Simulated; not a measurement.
# Cl4H2Ag2, PBE: a self-consistent calculation at fixed positions

Program: an electronic-structure code (development build), plane waves with its own PAW datasets. The cell is a known structure type with other elements put in, then strained and with its atoms displaced. It was generated, and needn't be a real material.

## Input

Lengths are in Å, energies in eV and positions fractional. Keys for the starting density, mixing and convergence are left out.

```yaml
crystal:
  lattice:
    - [-3.484425, 3.631752, 3.292161]
    - [3.371212, -3.51975, 3.046953]
    - [3.436436, 3.47176, -3.170217]
  atoms:
    - { symbol: Cl, position: [0.677161, 0.182865, 0.849924] }
    - { symbol: Cl, position: [0.15459, 0.315499, 0.492527] }
    - { symbol: Cl, position: [0.332894, 0.809372, 0.169355] }
    - { symbol: Cl, position: [0.835957, 0.699466, 0.531803] }
    - { symbol: H, position: [0.242065, 0.22516, 0.005126] }
    - { symbol: H, position: [0.717553, 0.757845, 0.989909] }
    - { symbol: Ag, position: [0.23028, 0.739385, 0.467193] }
    - { symbol: Ag, position: [0.726273, 0.256167, 0.495969] }
kpoints:
  mp_grid: { grid: [4, 4, 4], shift: [0.0, 0.5, 0.0] }
magnetization:
  spin_polarized: false
scf:
  occupations: { method: methfessel_paxton, width: 0.0247 }
  lower_state_search: "off"
hamiltonian:
  pseudopotentials: { kind: paw }
  xc: pbe
basis:
  ecutwfc: 420
```

## Result

- Free energy: -19525.3242 eV per cell, -2440.6655 eV per atom (its zero depends on the PAW datasets)
- Energy extrapolated to zero smearing: -19525.3241 eV per cell
- Valence electrons: 68
- k-points at the start of the run: 32
- Spin: not polarised

Electrons near each atom are the smooth valence density's integral over a sphere (radii in Å: Cl 1.28, H 0.66, Ag 1.40). The spheres may overlap, only waves up to 11 Å⁻¹ are summed, and the values aren't ionic charges.

| Atom | Electrons |
|---|---|
| Cl 1 | 6.23 |
| Cl 2 | 6.22 |
| Cl 3 | 6.45 |
| Cl 4 | 6.25 |
| H 5 | 0.37 |
| H 6 | 0.37 |
| Ag 7 | 18.41 |
| Ag 8 | 18.35 |

Long-wave Fourier components of the smooth valence density, as its integral over the cell times exp(-iG·r), in electrons:

| h k l | d, Å | Re | Im |
|---|---|---|---|
| 1 -1 0 | 4.944 | -34.5 | -2.68 |
| 0 0 1 | 4.881 | -34.9 | -3.16 |
| 1 0 0 | 4.809 | 0.24 | 0.27 |
| 1 0 -1 | 4.720 | 3.87 | -0.24 |
| 0 1 -1 | 4.647 | -1.98 | -0.24 |
| 0 1 0 | 4.556 | -1.18 | 0.21 |
| 1 -1 1 | 3.550 | 20.3 | 7.13 |
| 1 -1 -1 | 3.402 | 17.6 | -0.65 |
| 1 1 -1 | 3.167 | -12.2 | -0.24 |
| 2 -1 0 | 2.885 | 11.7 | 0.81 |
| 2 -1 -1 | 2.825 | -13.0 | -1.68 |
| 1 0 1 | 2.822 | -12.3 | 0.27 |
| 0 1 -2 | 2.791 | -6.57 | -1.96 |
| 1 -2 1 | 2.778 | 9.75 | -0.40 |

This state isn't known to be the ground state.
